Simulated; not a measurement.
# Cu5Zr, r2SCAN +U: a self-consistent calculation at fixed positions

Program: an electronic-structure code (development build), plane waves with its own PAW datasets. The cell is a slab in vacuum. It was generated, and needn't be a real material.

## Input

Lengths are in Å, energies in eV and positions fractional. Keys for the starting density, mixing and convergence are left out.

```yaml
crystal:
  lattice:
    - [4.913555, 0.0, 0.0]
    - [-2.47082, -4.255268, 0.0]
    - [0.0, 0.0, 20.20051366]
  atoms:
    - { symbol: Cu, position: [0.267958, 0.740832, 0.44337301], spin: -1.0 }
    - { symbol: Cu, position: [0.752406, 0.20276, 0.50111507], spin: 1.0 }
    - { symbol: Cu, position: [0.230029, 0.234934, 0.50672537], spin: -1.0 }
    - { symbol: Cu, position: [0.649406, 0.410448, 0.42078138], spin: -1.0 }
    - { symbol: Cu, position: [0.778443, 0.671245, 0.51078218], spin: -1.0 }
    - { symbol: Zr, position: [0.286365, 0.80379, 0.57921862] }
kpoints:
  mp_grid: { grid: [4, 4, 1], shift: [0.0, 0.0, 0.0] }
magnetization:
  spin_polarized: true
scf:
  occupations: { method: fermi_dirac, width: 0.025 }
hamiltonian:
  pseudopotentials: { kind: paw }
  xc: r2scan
  hubbard:
    projectors: all-electron-ortho-atomic
    sites: [{ species: Cu, l: d, u_eff: 2.83 }]
efield:
  axis: 3
  dipole_correction: true
  amplitude: 0.023
basis:
  ecutwfc: 500
```

## Result

- Free energy: -37343.6762 eV per cell, -6223.9460 eV per atom (its zero depends on the PAW datasets)
- Energy extrapolated to zero smearing: -37343.6750 eV per cell
- Valence electrons: 107
- k-points at the start of the run: 10
- Spin: collinear
- Total spin moment of the cell: about -1.2 μB

Electrons near each atom are the smooth valence density's integral over a sphere (radii in Å: Cu 1.40, Zr 1.40). The spheres may overlap, only waves up to 11 Å⁻¹ are summed, and the values aren't ionic charges. The spin moments are the program's own, from other spheres that don't overlap.

| Atom | Electrons | Spin moment, μB |
|---|---|---|
| Cu 1 | 18.34 | -0.02 |
| Cu 2 | 18.99 | -0.03 |
| Cu 3 | 18.68 | -0.03 |
| Cu 4 | 18.73 | -0.01 |
| Cu 5 | 18.94 | -0.03 |
| Zr 6 | 9.85 | -0.56 |

Long-wave Fourier components of the smooth valence density, as its integral over the cell times exp(-iG·r), in electrons:

| h k l | d, Å | Re | Im |
|---|---|---|---|
| 0 0 1 | 20.201 | -101 | -7.80 |
| 0 0 2 | 10.100 | 85.5 | 14.0 |
| 0 0 3 | 6.734 | -64.3 | -17.1 |
| 0 0 4 | 5.050 | 42.7 | 16.3 |
| 1 -1 0 | 4.261 | -9.21 | -19.2 |
| 0 1 0 | 4.255 | -13.7 | -2.60 |
| 1 0 0 | 4.249 | -8.02 | 5.67 |
| 1 -1 1 | 4.170 | 1.63 | 20.1 |
| 1 -1 -1 | 4.170 | 13.1 | 14.3 |
| 0 1 1 | 4.164 | 10.1 | 11.1 |
| 0 1 -1 | 4.164 | 14.3 | -4.18 |
| 1 0 1 | 4.158 | 10.1 | -1.27 |
| 1 0 -1 | 4.158 | 2.87 | -10.6 |
| 0 0 5 | 4.040 | -25.1 | -11.5 |

This state isn't known to be the ground state.
